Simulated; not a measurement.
# P2I6, r2SCAN: a self-consistent calculation at fixed positions

Program: an electronic-structure code (development build), plane waves with its own PAW datasets. The cell is a known structure type with other elements put in, then strained and with its atoms displaced. It was generated, and needn't be a real material.

## Input

Lengths are in Å, energies in eV and positions fractional. Keys for the starting density, mixing and convergence are left out.

```yaml
crystal:
  lattice:
    - [3.716133, 6.350549, 0.011786]
    - [-3.711739, 6.348012, 0.025296]
    - [-0.014857, -4.211631, 7.182939]
  atoms:
    - { symbol: P, position: [0.202648, 0.184139, 0.58669] }
    - { symbol: P, position: [0.820942, 0.8007, 0.392931] }
    - { symbol: I, position: [0.460092, 0.036715, 0.274795] }
    - { symbol: I, position: [0.730734, 0.431872, 0.251761] }
    - { symbol: I, position: [0.091508, 0.763534, 0.257601] }
    - { symbol: I, position: [0.54666, 0.959041, 0.760593] }
    - { symbol: I, position: [0.246758, 0.558134, 0.771447] }
    - { symbol: I, position: [0.956976, 0.243507, 0.748741] }
kpoints:
  mp_grid: { grid: [3, 3, 3], shift: [0.0, 0.0, 0.5] }
magnetization:
  spin_polarized: false
scf:
  occupations: { method: fermi_dirac }
  lower_state_search: "off"
hamiltonian:
  pseudopotentials: { kind: paw }
  xc: r2scan
basis:
  ecutwfc: 500
```

## Result

- Free energy: -46686.5748 eV per cell, -5835.8219 eV per atom (its zero depends on the PAW datasets)
- Energy extrapolated to zero smearing: -46686.5747 eV per cell
- Valence electrons: 112
- k-points at the start of the run: 14
- Spin: not polarised

Electrons near each atom are the smooth valence density's integral over a sphere (radii in Å: P 1.39, I 1.40). The spheres may overlap, only waves up to 11 Å⁻¹ are summed, and the values aren't ionic charges.

| Atom | Electrons |
|---|---|
| P 1 | 4.28 |
| P 2 | 4.21 |
| I 3 | 15.11 |
| I 4 | 15.01 |
| I 5 | 15.04 |
| I 6 | 15.09 |
| I 7 | 15.05 |
| I 8 | 15.07 |

Long-wave Fourier components of the smooth valence density, as its integral over the cell times exp(-iG·r), in electrons:

| h k l | d, Å | Re | Im |
|---|---|---|---|
| 0 0 1 | 7.195 | -7.01 | -0.30 |
| 0 1 0 | 6.155 | 5.81 | -0.38 |
| 1 0 0 | 6.147 | -0.59 | -3.74 |
| 1 1 -1 | 6.082 | 4.59 | 8.91 |
| 1 0 -1 | 5.514 | -14.4 | -3.93 |
| 0 1 -1 | 5.496 | -19.3 | 1.74 |
| 1 1 0 | 5.487 | -8.21 | -0.68 |
| 0 1 1 | 4.141 | 7.99 | 0.20 |
| 1 0 1 | 4.129 | 9.91 | 2.48 |
| 1 1 -2 | 4.100 | 8.16 | 4.47 |
| 1 -1 0 | 3.714 | -32.1 | 0.92 |
| 2 1 -1 | 3.679 | -27.2 | 0.84 |
| 1 2 -1 | 3.676 | -27.1 | -2.06 |
| 0 0 2 | 3.598 | -66.5 | 9.45 |

This state isn't known to be the ground state.
